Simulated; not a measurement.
# Ir6Hf2B8, r2SCAN: a self-consistent calculation at fixed positions

Program: an electronic-structure code (development build), plane waves with its own PAW datasets. The cell matches entry 2105436 of the Crystallography Open Database, at 0.987 times its volume per atom.

## Input

Lengths are in Å, energies in eV and positions fractional. Keys for the starting density, mixing and convergence are left out.

```yaml
crystal:
  lattice:
    - [7.515587, 0.0, 0.0]
    - [-3.757794, 6.50869, 0.0]
    - [0.0, 0.0, 3.472026]
  atoms:
    - { symbol: Ir, position: [0.0734, 0.3285, 0.25] }
    - { symbol: Ir, position: [0.7449, 0.0734, 0.75] }
    - { symbol: Ir, position: [0.6715, 0.7449, 0.25] }
    - { symbol: Ir, position: [0.9266, 0.6715, 0.75] }
    - { symbol: Ir, position: [0.2551, 0.9266, 0.25] }
    - { symbol: Ir, position: [0.3285, 0.2551, 0.75] }
    - { symbol: Hf, position: [0.3333, 0.6667, 0.75] }
    - { symbol: Hf, position: [0.6666, 0.3333, 0.25] }
    - { symbol: B, position: [0.0, 0.0, 0.0] }
    - { symbol: B, position: [0.0, 0.0, 0.5] }
    - { symbol: B, position: [0.395, 0.439, 0.25] }
    - { symbol: B, position: [0.956, 0.395, 0.75] }
    - { symbol: B, position: [0.561, 0.956, 0.25] }
    - { symbol: B, position: [0.605, 0.561, 0.75] }
    - { symbol: B, position: [0.044, 0.605, 0.25] }
    - { symbol: B, position: [0.439, 0.044, 0.75] }
kpoints:
  mp_grid: { grid: [3, 3, 5], shift: [0.0, 0.0, 0.0] }
magnetization:
  spin_polarized: false
scf:
  occupations: { method: methfessel_paxton, width: 0.0908 }
  lower_state_search: "off"
hamiltonian:
  pseudopotentials: { kind: paw }
  xc: r2scan
basis:
  ecutwfc: 500
```

## Result

- Free energy: -104419.5320 eV per cell, -6526.2208 eV per atom (its zero depends on the PAW datasets)
- Energy extrapolated to zero smearing: -104419.5327 eV per cell
- Valence electrons: 178
- k-points at the start of the run: 15
- Spin: not polarised

Electrons near each atom are the smooth valence density's integral over a sphere (radii in Å: Ir 1.40, Hf 1.40, B 1.15). The spheres may overlap, only waves up to 11 Å⁻¹ are summed, and the values aren't ionic charges.

| Atom | Electrons |
|---|---|
| Ir 1 | 16.59 |
| Ir 2 | 16.59 |
| Ir 3 | 16.59 |
| Ir 4 | 16.59 |
| Ir 5 | 16.59 |
| Ir 6 | 16.59 |
| Hf 7 | 24.17 |
| Hf 8 | 24.17 |
| B 9 | 3.18 |
| B 10 | 3.18 |
| B 11 | 3.33 |
| B 12 | 3.33 |
| B 13 | 3.33 |
| B 14 | 3.33 |
| B 15 | 3.33 |
| B 16 | 3.33 |

Long-wave Fourier components of the smooth valence density, as the integral over the cell of the density times exp(-iG·r), in electrons:

| h k l | d, Å | Re | Im |
|---|---|---|---|
| 0 1 0 | 6.509 | -10.6 | 0.00 |
| 1 -1 0 | 6.509 | -10.6 | -0.01 |
| 1 0 0 | 6.509 | -10.6 | -0.01 |
| 1 -2 0 | 3.758 | 8.91 | 0.01 |
| 1 1 0 | 3.758 | 8.91 | 0.01 |
| 2 -1 0 | 3.758 | 8.91 | 0.03 |
| 0 2 0 | 3.254 | -29.9 | 0.00 |
| 2 -2 0 | 3.254 | -29.9 | -0.01 |
| 2 0 0 | 3.254 | -29.9 | -0.01 |
| 0 1 1 | 3.063 | -17.5 | 0.00 |
| 0 1 -1 | 3.063 | 17.5 | 0.00 |
| 1 -1 1 | 3.063 | -17.5 | -0.01 |
| 1 -1 -1 | 3.063 | 17.5 | 0.01 |
| 1 0 1 | 3.063 | 17.5 | 0.01 |

This state isn't known to be the ground state.
